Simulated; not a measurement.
# Br6C2H2, a composed functional: a self-consistent calculation at fixed positions

Program: an electronic-structure code (development build), plane waves with its own PAW datasets. The cell is strained, with displaced atoms. It was generated, and needn't be a real material.

## Input

Lengths are in Å, energies in eV and positions fractional. Keys for the starting density, mixing and convergence are left out.

```yaml
crystal:
  lattice:
    - [2.902891, 5.369663, 0.006493]
    - [-3.294871, 5.595973, -0.069693]
    - [0.08778, -0.042041, 7.373987]
  atoms:
    - { symbol: Br, position: [0.644591, 0.955465, 0.006523] }
    - { symbol: Br, position: [0.069527, 0.644118, 0.520632] }
    - { symbol: Br, position: [0.360376, 0.672707, 0.987227] }
    - { symbol: Br, position: [0.322307, 0.059361, 0.523204] }
    - { symbol: Br, position: [0.931223, 0.387428, 0.997066] }
    - { symbol: Br, position: [0.62144, 0.311665, 0.522046] }
    - { symbol: C, position: [0.66851, 0.649813, 0.058583] }
    - { symbol: C, position: [0.307, 0.339057, 0.584759] }
    - { symbol: H, position: [0.672984, 0.684934, 0.249587] }
    - { symbol: H, position: [0.32746, 0.317366, 0.725213] }
kpoints:
  mp_grid: { grid: [2, 2, 2], shift: [0, 0, 0] }
magnetization:
  spin_polarized: false
scf:
  occupations: { method: fermi_dirac }
hamiltonian:
  pseudopotentials: { kind: paw }
  xc: { preset: r2scan0, exx: 0.206 }
basis:
  ecutwfc: 500
```

## Result

The hybrid ran on the mesh above. Its free energy and density were then corrected to a 4×3×3 mesh, by adding the change that an r2SCAN run showed between the two meshes.

- Free energy: -17286.4192 eV per cell, -1728.6419 eV per atom (its zero depends on the PAW datasets)
- Valence electrons: 52
- k-points at the start of the run: 8
- Spin: not polarised

Electrons near each atom are the smooth valence density's integral over a sphere (radii in Å: Br 1.40, C 1.06, H 0.66). The spheres may overlap, only waves up to 11 Å⁻¹ are summed, and the values aren't ionic charges.

| Atom | Electrons |
|---|---|
| Br 1 | 6.18 |
| Br 2 | 6.33 |
| Br 3 | 6.26 |
| Br 4 | 6.34 |
| Br 5 | 6.56 |
| Br 6 | 6.28 |
| C 7 | 4.14 |
| C 8 | 4.38 |
| H 9 | 0.59 |
| H 10 | 0.95 |

Long-wave Fourier components of the smooth valence density, as its integral over the cell times exp(-iG·r), in electrons:

| h k l | d, Å | Re | Im |
|---|---|---|---|
| 0 0 1 | 7.372 | 0.26 | 3.33 |
| 0 1 0 | 5.558 | -6.05 | -0.07 |
| 1 1 0 | 5.472 | -5.90 | 0.64 |
| 1 0 0 | 5.226 | -6.65 | -1.17 |
| 0 1 -1 | 4.495 | -4.75 | 9.86 |
| 1 1 -1 | 4.415 | 2.97 | -10.2 |
| 0 1 1 | 4.383 | 2.54 | 8.56 |
| 1 1 1 | 4.373 | -3.86 | -10.2 |
| 1 0 1 | 4.294 | 3.55 | 9.30 |
| 1 0 -1 | 4.233 | -5.08 | 9.70 |
| 0 0 2 | 3.686 | 23.9 | -7.23 |
| 1 2 0 | 3.246 | -3.89 | 1.03 |
| 0 1 -2 | 3.110 | -0.72 | -1.02 |
| 1 -1 0 | 3.092 | -3.40 | -0.56 |

This state isn't known to be the ground state.
